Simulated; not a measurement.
# SCa, PBE: a self-consistent calculation at fixed positions

Program: an electronic-structure code (development build), plane waves with its own PAW datasets. The cell is a known structure type with other elements put in, then strained and with its atoms displaced. It was generated, and needn't be a real material.

## Input

Lengths are in Å, energies in eV and positions fractional. Keys for the starting density, mixing and convergence are left out.

```yaml
crystal:
  lattice:
    - [-0.016751, 2.815955, 2.890511]
    - [2.808532, 0.002042, 2.871719]
    - [2.792912, 2.781543, 0.017661]
  atoms:
    - { symbol: S, position: [0.031278, 0.120407, 0.884429] }
    - { symbol: Ca, position: [0.51801, 0.579839, 0.432774] }
kpoints:
  mp_grid: { grid: [6, 6, 6], shift: [0.5, 0.5, 0.0] }
magnetization:
  spin_polarized: false
scf:
  occupations: { method: fermi_dirac }
  lower_state_search: "off"
hamiltonian:
  pseudopotentials: { kind: paw }
  xc: pbe
basis:
  ecutwfc: 420
```

## Result

- Free energy: -2723.1940 eV per cell, -1361.5970 eV per atom (its zero depends on the PAW datasets)
- Energy extrapolated to zero smearing: -2723.1940 eV per cell
- Valence electrons: 16
- k-points at the start of the run: 108
- Spin: not polarised

Electrons near each atom are the smooth valence density's integral over a sphere (radii in Å: S 1.32, Ca 1.40). The spheres may overlap, only waves up to 11 Å⁻¹ are summed, and the values aren't ionic charges.

| Atom | Electrons |
|---|---|
| S 1 | 5.42 |
| Ca 2 | 8.50 |

Long-wave Fourier components of the smooth valence density, as its integral over the cell times exp(-iG·r), in electrons:

| h k l | d, Å | Re | Im |
|---|---|---|---|
| 1 0 0 | 3.290 | -2.92 | 0.06 |
| 1 1 1 | 3.264 | -2.87 | 0.45 |
| 0 1 0 | 3.261 | -3.02 | 0.75 |
| 0 0 1 | 3.237 | -3.17 | -0.40 |
| 1 1 0 | 2.872 | 5.88 | -5.18 |
| 0 1 1 | 2.809 | 7.69 | -0.49 |
| 1 0 1 | 2.797 | 7.08 | 2.82 |
| 2 1 1 | 2.017 | 4.19 | -1.42 |
| 1 0 -1 | 2.009 | 3.58 | -2.47 |
| 1 2 1 | 2.008 | 3.21 | -2.96 |
| 1 -1 0 | 1.994 | 3.94 | 1.75 |
| 0 1 -1 | 1.991 | 2.20 | -3.60 |
| 1 1 2 | 1.971 | 4.03 | 1.14 |
| 2 1 0 | 1.732 | -1.99 | 1.64 |

This state isn't known to be the ground state.
